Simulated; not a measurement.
# Zn6Sb4, r2SCAN0: a self-consistent calculation at fixed positions

Program: an electronic-structure code (development build), plane waves with its own PAW datasets. The cell is a known structure type with other elements put in, then strained and with its atoms displaced. It was generated, and needn't be a real material.

## Input

Lengths are in Å, energies in eV and positions fractional. Keys for the starting density, mixing and convergence are left out.

```yaml
crystal:
  lattice:
    - [5.9966, -0.061413, -0.043313]
    - [-0.061413, 6.049092, -0.006591]
    - [-0.043313, -0.006591, 6.02479]
  atoms:
    - { symbol: Zn, position: [0.013922, 0.522234, 0.573367] }
    - { symbol: Zn, position: [0.98346, 0.494731, 0.010658] }
    - { symbol: Zn, position: [0.495271, 0.987389, 0.503235] }
    - { symbol: Zn, position: [0.038027, 0.963074, 0.495544] }
    - { symbol: Zn, position: [0.520449, 0.98474, 0.040214] }
    - { symbol: Zn, position: [0.552727, 0.479911, 0.002559] }
    - { symbol: Sb, position: [0.272488, 0.232736, 0.212292] }
    - { symbol: Sb, position: [0.308162, 0.682487, 0.767243] }
    - { symbol: Sb, position: [0.79499, 0.700262, 0.206386] }
    - { symbol: Sb, position: [0.698063, 0.22488, 0.69507] }
kpoints:
  mp_grid: { grid: [2, 2, 2], shift: [0, 0, 0] }
magnetization:
  spin_polarized: false
scf:
  occupations: { method: fermi_dirac }
hamiltonian:
  pseudopotentials: { kind: paw }
  xc: r2scan0
basis:
  ecutwfc: 500
```

## Result

The hybrid ran on the mesh above. Its free energy and density were then corrected to a 3×3×3 mesh, by adding the change that an r2SCAN run showed between the two meshes.

- Free energy: -45935.8416 eV per cell, -4593.5842 eV per atom (its zero depends on the PAW datasets)
- Valence electrons: 132
- k-points at the start of the run: 8
- Spin: not polarised

Electrons near each atom are the smooth valence density's integral over a sphere (radii in Å: Zn 1.40, Sb 1.40). The spheres may overlap, only waves up to 11 Å⁻¹ are summed, and the values aren't ionic charges.

| Atom | Electrons |
|---|---|
| Zn 1 | 11.41 |
| Zn 2 | 11.82 |
| Zn 3 | 11.59 |
| Zn 4 | 11.12 |
| Zn 5 | 11.43 |
| Zn 6 | 11.84 |
| Sb 7 | 13.38 |
| Sb 8 | 13.46 |
| Sb 9 | 13.69 |
| Sb 10 | 13.44 |

Long-wave Fourier components of the smooth valence density, as its integral over the cell times exp(-iG·r), in electrons:

| h k l | d, Å | Re | Im |
|---|---|---|---|
| 0 1 0 | 6.048 | -6.00 | 2.56 |
| 0 0 1 | 6.024 | 4.37 | 1.11 |
| 1 0 0 | 5.995 | -6.68 | 1.95 |
| 1 -1 0 | 4.302 | -20.1 | -10.4 |
| 1 0 -1 | 4.280 | -16.8 | 7.42 |
| 0 1 -1 | 4.273 | -21.6 | 7.03 |
| 0 1 1 | 4.263 | -23.0 | -6.45 |
| 1 0 1 | 4.219 | -15.2 | 1.35 |
| 1 1 0 | 4.215 | -20.5 | 4.00 |
| 1 -1 -1 | 3.515 | 19.7 | 36.2 |
| 1 -1 1 | 3.487 | -6.12 | -34.9 |
| 1 1 -1 | 3.473 | -2.07 | -41.0 |
| 1 1 1 | 3.435 | -13.7 | 30.4 |
| 0 2 0 | 3.024 | 18.6 | -9.78 |

This state isn't known to be the ground state.
